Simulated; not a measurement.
# AuCa3, ωPBEh: a self-consistent calculation at fixed positions

Program: an electronic-structure code (development build), plane waves with its own PAW datasets. The cell is a known structure type with other elements put in, at an estimated volume. It was generated, and needn't be a real material.

## Input

Lengths are in Å, energies in eV and positions fractional. Keys for the starting density, mixing and convergence are left out.

```yaml
crystal:
  lattice:
    - [5.179548, 0.0, 0.0]
    - [0.0, 5.179548, 0.0]
    - [0.0, 0.0, 4.521611]
  atoms:
    - { symbol: Au, position: [0.0, 0.0, 0.0] }
    - { symbol: Ca, position: [0.5, 0.5, 0.0] }
    - { symbol: Ca, position: [0.0, 0.5, 0.5] }
    - { symbol: Ca, position: [0.5, 0.0, 0.5] }
kpoints:
  mp_grid: { grid: [2, 2, 3], shift: [0, 0, 0] }
magnetization:
  spin_polarized: false
scf:
  occupations: { method: methfessel_paxton, width: 0.0504 }
hamiltonian:
  pseudopotentials: { kind: paw }
  xc: wpbeh
basis:
  ecutwfc: 420
```

## Result

The hybrid ran on the mesh above. Its free energy and density were then corrected to a 4×4×4 mesh, by adding the change that a PBE run showed between the two meshes.

- Free energy: -18597.0559 eV per cell, -4649.2640 eV per atom (its zero depends on the PAW datasets)
- Valence electrons: 49
- k-points at the start of the run: 6
- Spin: not polarised

Electrons near each atom are the smooth valence density's integral over a sphere (radii in Å: Au 1.40, Ca 1.40). The spheres may overlap, only waves up to 11 Å⁻¹ are summed, and the values aren't ionic charges.

| Atom | Electrons |
|---|---|
| Au 1 | 17.73 |
| Ca 2 | 8.41 |
| Ca 3 | 8.37 |
| Ca 4 | 8.37 |

Long-wave Fourier components of the smooth valence density, as its integral over the cell times exp(-iG·r), in electrons:

| h k l | d, Å | Re | Im |
|---|---|---|---|
| 0 1 0 | 5.179 | 8.26 | 0.00 |
| 1 0 0 | 5.179 | 8.26 | 0.00 |
| 0 0 1 | 4.522 | 7.97 | 0.00 |
| 1 1 0 | 3.663 | 7.31 | 0.00 |
| 1 -1 0 | 3.663 | 7.31 | 0.00 |
| 0 1 1 | 3.406 | 7.02 | 0.00 |
| 0 1 -1 | 3.406 | 7.02 | 0.00 |
| 1 0 1 | 3.406 | 7.02 | 0.00 |
| 1 0 -1 | 3.406 | 7.02 | 0.00 |
| 1 1 1 | 2.846 | 26.9 | 0.00 |
| 1 1 -1 | 2.846 | 26.9 | 0.00 |
| 1 -1 1 | 2.846 | 26.9 | 0.00 |
| 1 -1 -1 | 2.846 | 26.9 | 0.00 |
| 0 2 0 | 2.590 | 24.8 | 0.00 |

This state isn't known to be the ground state.
